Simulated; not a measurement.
# F4P2N2, PBE: a self-consistent calculation at fixed positions

Program: an electronic-structure code (development build), plane waves with its own PAW datasets. The cell is strained, with displaced atoms. It was generated, and needn't be a real material.

## Input

Lengths are in Å, energies in eV and positions fractional. Keys for the starting density, mixing and convergence are left out.

```yaml
crystal:
  lattice:
    - [4.363747, 2.784107, -0.070049]
    - [4.274053, -2.639229, -0.099988]
    - [0.095096, -0.027046, -4.791279]
  atoms:
    - { symbol: F, position: [0.428251, 0.818548, 0.939905] }
    - { symbol: F, position: [0.567636, 0.173722, 0.432409] }
    - { symbol: F, position: [0.172192, 0.58403, 0.92137] }
    - { symbol: F, position: [0.829229, 0.428445, 0.434051] }
    - { symbol: P, position: [0.119587, 0.879805, 0.005757] }
    - { symbol: P, position: [0.874172, 0.135992, 0.487224] }
    - { symbol: "N", position: [0.909387, 0.085034, 0.792843] }
    - { symbol: "N", position: [0.093004, 0.913623, 0.286385] }
kpoints:
  mp_grid: { grid: [4, 4, 4], shift: [0.0, 0.0, 0.5] }
magnetization:
  spin_polarized: false
scf:
  occupations: { method: fermi_dirac }
  lower_state_search: "off"
hamiltonian:
  pseudopotentials: { kind: paw }
  xc: pbe
basis:
  ecutwfc: 420
```

## Result

- Free energy: -5512.6210 eV per cell, -689.0776 eV per atom (its zero depends on the PAW datasets)
- Energy extrapolated to zero smearing: -5512.6210 eV per cell
- Valence electrons: 48
- k-points at the start of the run: 32
- Spin: not polarised

Electrons near each atom are the smooth valence density's integral over a sphere (radii in Å: F 0.96, P 1.39, N 1.02). The spheres may overlap, only waves up to 11 Å⁻¹ are summed, and the values aren't ionic charges.

| Atom | Electrons |
|---|---|
| F 1 | 6.89 |
| F 2 | 6.85 |
| F 3 | 6.94 |
| F 4 | 6.98 |
| P 5 | 11.32 |
| P 6 | 10.91 |
| N 7 | 5.67 |
| N 8 | 5.80 |

Long-wave Fourier components of the smooth valence density, as its integral over the cell times exp(-iG·r), in electrons:

| h k l | d, Å | Re | Im |
|---|---|---|---|
| 0 0 1 | 4.788 | 0.18 | -0.13 |
| 1 0 0 | 4.661 | 6.08 | -0.19 |
| 0 1 0 | 4.522 | 5.95 | 0.44 |
| 1 1 0 | 4.314 | 13.7 | -0.16 |
| 1 0 1 | 3.359 | 2.25 | -14.8 |
| 0 1 1 | 3.340 | -2.10 | 15.2 |
| 1 0 -1 | 3.322 | -2.19 | -15.2 |
| 1 1 1 | 3.271 | 0.18 | 0.05 |
| 0 1 -1 | 3.238 | 2.97 | 16.2 |
| 1 1 -1 | 3.144 | 1.78 | -0.24 |
| 1 -1 0 | 2.710 | -13.6 | -0.24 |
| 2 1 0 | 2.577 | 11.5 | -0.71 |
| 1 2 0 | 2.506 | 10.9 | 0.80 |
| 0 0 2 | 2.394 | 8.72 | 16.9 |

This state isn't known to be the ground state.
